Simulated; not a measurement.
# F6TiRb2K, PBE: a self-consistent calculation at fixed positions

Program: an electronic-structure code (development build), plane waves with its own PAW datasets. The cell is strained, with displaced atoms. It was generated, and needn't be a real material.

## Input

Lengths are in Å, energies in eV and positions fractional. Keys for the starting density, mixing and convergence are left out.

```yaml
crystal:
  lattice:
    - [0.02246, 4.453391, 4.552446]
    - [4.506702, -0.029215, 4.604121]
    - [4.529462, 4.527827, -0.051976]
  atoms:
    - { symbol: F, position: [0.75988, 0.222091, 0.206015] }
    - { symbol: F, position: [0.195316, 0.771752, 0.232643] }
    - { symbol: F, position: [0.243098, 0.809229, 0.78904] }
    - { symbol: F, position: [0.800546, 0.188258, 0.789873] }
    - { symbol: F, position: [0.242888, 0.196602, 0.775031] }
    - { symbol: F, position: [0.763572, 0.814471, 0.190584] }
    - { symbol: Ti, position: [0.021865, 0.994225, 0.018572] }
    - { symbol: Rb, position: [0.229106, 0.266359, 0.263298] }
    - { symbol: Rb, position: [0.766248, 0.738854, 0.746854] }
    - { symbol: K, position: [0.504001, 0.52526, 0.475213] }
kpoints:
  mp_grid: { grid: [4, 4, 4], shift: [0.0, 0.0, 0.0] }
magnetization:
  spin_polarized: false
scf:
  occupations: { method: fermi_dirac }
  lower_state_search: "off"
hamiltonian:
  pseudopotentials: { kind: paw }
  xc: pbe
basis:
  ecutwfc: 420
```

## Result

- Free energy: -15435.0288 eV per cell, -1543.5029 eV per atom (its zero depends on the PAW datasets)
- Energy extrapolated to zero smearing: -15434.9060 eV per cell
- Valence electrons: 81
- k-points at the start of the run: 36
- Spin: not polarised

Electrons near each atom are the smooth valence density's integral over a sphere (radii in Å: F 0.96, Ti 1.40, Rb 1.40, K 1.40). The spheres may overlap, only waves up to 11 Å⁻¹ are summed, and the values aren't ionic charges.

| Atom | Electrons |
|---|---|
| F 1 | 6.73 |
| F 2 | 6.79 |
| F 3 | 6.74 |
| F 4 | 6.70 |
| F 5 | 6.71 |
| F 6 | 6.71 |
| Ti 7 | 12.23 |
| Rb 8 | 7.44 |
| Rb 9 | 7.44 |
| K 10 | 7.88 |

Long-wave Fourier components of the smooth valence density, as the integral over the cell of the density times exp(-iG·r), in electrons:

| h k l | d, Å | Re | Im |
|---|---|---|---|
| 0 0 1 | 5.297 | 11.1 | -1.86 |
| 0 1 0 | 5.261 | 13.3 | 1.32 |
| 1 1 1 | 5.218 | 14.2 | -1.99 |
| 1 0 0 | 5.183 | 9.80 | -0.97 |
| 1 1 0 | 4.603 | 17.0 | -1.06 |
| 0 1 1 | 4.507 | 18.3 | 2.40 |
| 1 0 1 | 4.504 | 17.3 | 0.64 |
| 0 1 -1 | 3.257 | 13.9 | -2.41 |
| 1 2 1 | 3.220 | 14.9 | 0.81 |
| 1 0 -1 | 3.220 | 11.5 | 1.90 |
| 1 1 2 | 3.202 | 13.9 | 0.13 |
| 2 1 1 | 3.183 | 11.0 | -5.27 |
| 1 -1 0 | 3.170 | 12.2 | -0.04 |
| 1 1 -1 | 2.785 | -2.19 | 2.97 |

This state isn't known to be the ground state.
